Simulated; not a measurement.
# Pb2O6V2, r2SCAN +U: a self-consistent calculation at fixed positions

Program: an electronic-structure code (development build), plane waves with its own PAW datasets. The cell is a known structure type with other elements put in, at an estimated volume. It was generated, and needn't be a real material.

## Input

Lengths are in Å, energies in eV and positions fractional. Keys for the starting density, mixing and convergence are left out.

```yaml
crystal:
  lattice:
    - [2.92109844, 2.92457025, 0.0]
    - [2.92109844, -2.92457025, 0.0]
    - [0.0, 0.0, -8.20089691]
  atoms:
    - { symbol: Pb, position: [0.0, 0.0, 0.0] }
    - { symbol: Pb, position: [0.0, 0.0, 0.5] }
    - { symbol: O, position: [0.482, 0.038, 0.25] }
    - { symbol: O, position: [0.482, 0.038, 0.75] }
    - { symbol: O, position: [0.962, 0.518, 0.25] }
    - { symbol: O, position: [0.962, 0.518, 0.75] }
    - { symbol: O, position: [0.48, 0.52, 0.0] }
    - { symbol: O, position: [0.48, 0.52, 0.5] }
    - { symbol: V, position: [0.469, 0.531, 0.25], spin: 2.0 }
    - { symbol: V, position: [0.469, 0.531, 0.75], spin: 2.0 }
kpoints:
  mp_grid: { grid: [4, 4, 3], shift: [0.5, 0.5, 0.5] }
magnetization:
  spin_polarized: true
scf:
  occupations: { method: cold, width: 0.08 }
hamiltonian:
  pseudopotentials: { kind: paw }
  xc: r2scan
  hubbard:
    projectors: all-electron-ortho-atomic
    sites: [{ species: V, l: d, u_eff: 2.8 }, { species: O, l: p, u_eff: 1.68 }]
basis:
  ecutwfc: 500
```

## Result

- Free energy: -33081.4370 eV per cell, -3308.1437 eV per atom (its zero depends on the PAW datasets)
- Energy extrapolated to zero smearing: -33081.4370 eV per cell
- Valence electrons: 90
- k-points at the start of the run: 24 (the crystal's symmetry wasn't imposed)
- Spin: collinear
- Total spin moment of the cell: about 2.0 μB

Electrons near each atom are the smooth valence density's integral over a sphere (radii in Å: Pb 1.40, O 0.95, V 1.40). The spheres may overlap, only waves up to 11 Å⁻¹ are summed, and the values aren't ionic charges. The spin moments are the program's own, from other spheres that don't overlap.

| Atom | Electrons | Spin moment, μB |
|---|---|---|
| Pb 1 | 11.66 | 0.00 |
| Pb 2 | 11.66 | 0.00 |
| O 3 | 5.64 | -0.09 |
| O 4 | 5.64 | -0.09 |
| O 5 | 5.64 | -0.09 |
| O 6 | 5.64 | -0.09 |
| O 7 | 5.65 | -0.06 |
| O 8 | 5.65 | -0.06 |
| V 9 | 12.19 | 1.01 |
| V 10 | 12.19 | 1.01 |

Long-wave Fourier components of the smooth valence density, as the integral over the cell of the density times exp(-iG·r), in electrons:

| h k l | d, Å | Re | Im |
|---|---|---|---|
| 0 1 0 | 4.133 | -10.6 | 3.74 |
| 1 0 0 | 4.133 | -10.6 | -3.74 |
| 0 0 2 | 4.100 | -10.6 | 0.00 |
| 1 -1 0 | 2.925 | 21.0 | 2.08 |
| 1 1 0 | 2.921 | 21.5 | 0.00 |
| 0 1 2 | 2.911 | 21.2 | -0.83 |
| 0 1 -2 | 2.911 | 21.2 | -0.83 |
| 1 0 2 | 2.911 | 21.2 | 0.83 |
| 1 0 -2 | 2.911 | 21.2 | 0.83 |
| 1 -1 1 | 2.755 | -0.04 | 0.10 |
| 1 -1 -1 | 2.755 | 0.04 | -0.10 |
| 1 1 1 | 2.752 | 0.00 | -0.10 |
| 1 1 -1 | 2.752 | 0.00 | 0.10 |
| 1 -1 2 | 2.381 | 20.2 | 1.95 |

This state isn't known to be the ground state.
